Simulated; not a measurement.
# NPCa3, a composed functional: a self-consistent calculation at fixed positions

Program: an electronic-structure code (development build), plane waves with its own PAW datasets. The cell is a known structure type with other elements put in, then strained and with its atoms displaced. It was generated, and needn't be a real material.

## Input

Lengths are in Å, energies in eV and positions fractional. Keys for the starting density, mixing and convergence are left out.

```yaml
crystal:
  lattice:
    - [4.865249, -0.065977, -0.111002]
    - [-0.065977, 4.682904, 0.090171]
    - [-0.111002, 0.090171, 4.829021]
  atoms:
    - { symbol: "N", position: [0.003043, 0.002556, 0.997094] }
    - { symbol: P, position: [0.502108, 0.487854, 0.493309] }
    - { symbol: Ca, position: [0.995616, 0.513421, 0.510456] }
    - { symbol: Ca, position: [0.492909, 0.004733, 0.50903] }
    - { symbol: Ca, position: [0.49339, 0.503377, 0.984471] }
kpoints:
  mp_grid: { grid: [2, 2, 2], shift: [0, 0, 0] }
magnetization:
  spin_polarized: false
scf:
  occupations: { method: cold, width: 0.1052 }
hamiltonian:
  pseudopotentials: { kind: paw }
  xc: { preset: r2scan0, exx: 0.331 }
basis:
  ecutwfc: 500
```

## Result

The hybrid ran on the mesh above. Its free energy and density were then corrected to a 4×4×4 mesh, by adding the change that an r2SCAN run showed between the two meshes.

- Free energy: -6604.7701 eV per cell, -1320.9540 eV per atom (its zero depends on the PAW datasets)
- Valence electrons: 40
- k-points at the start of the run: 8
- Spin: not polarised

Electrons near each atom are the smooth valence density's integral over a sphere (radii in Å: N 1.02, P 1.39, Ca 1.40). The spheres may overlap, only waves up to 11 Å⁻¹ are summed, and the values aren't ionic charges.

| Atom | Electrons |
|---|---|
| N 1 | 4.35 |
| P 2 | 5.45 |
| Ca 3 | 8.65 |
| Ca 4 | 8.81 |
| Ca 5 | 8.68 |

Long-wave Fourier components of the smooth valence density, as its integral over the cell times exp(-iG·r), in electrons:

| h k l | d, Å | Re | Im |
|---|---|---|---|
| 1 0 0 | 4.860 | -6.68 | -0.48 |
| 0 0 1 | 4.823 | -6.67 | 1.60 |
| 0 1 0 | 4.679 | -6.50 | 0.20 |
| 1 0 -1 | 3.503 | 0.52 | 0.11 |
| 0 1 1 | 3.422 | 0.34 | -0.55 |
| 1 -1 0 | 3.416 | 0.42 | -1.01 |
| 1 0 1 | 3.349 | 0.39 | -0.63 |
| 1 1 0 | 3.327 | 0.27 | 0.40 |
| 0 1 -1 | 3.298 | 0.26 | 0.40 |
| 1 -1 -1 | 2.868 | 17.6 | 1.62 |
| 1 1 -1 | 2.744 | 17.1 | -0.19 |
| 1 1 1 | 2.733 | 17.0 | -0.44 |
| 1 -1 1 | 2.714 | 16.9 | 1.28 |
| 2 0 0 | 2.430 | 17.4 | 0.91 |

This state isn't known to be the ground state.
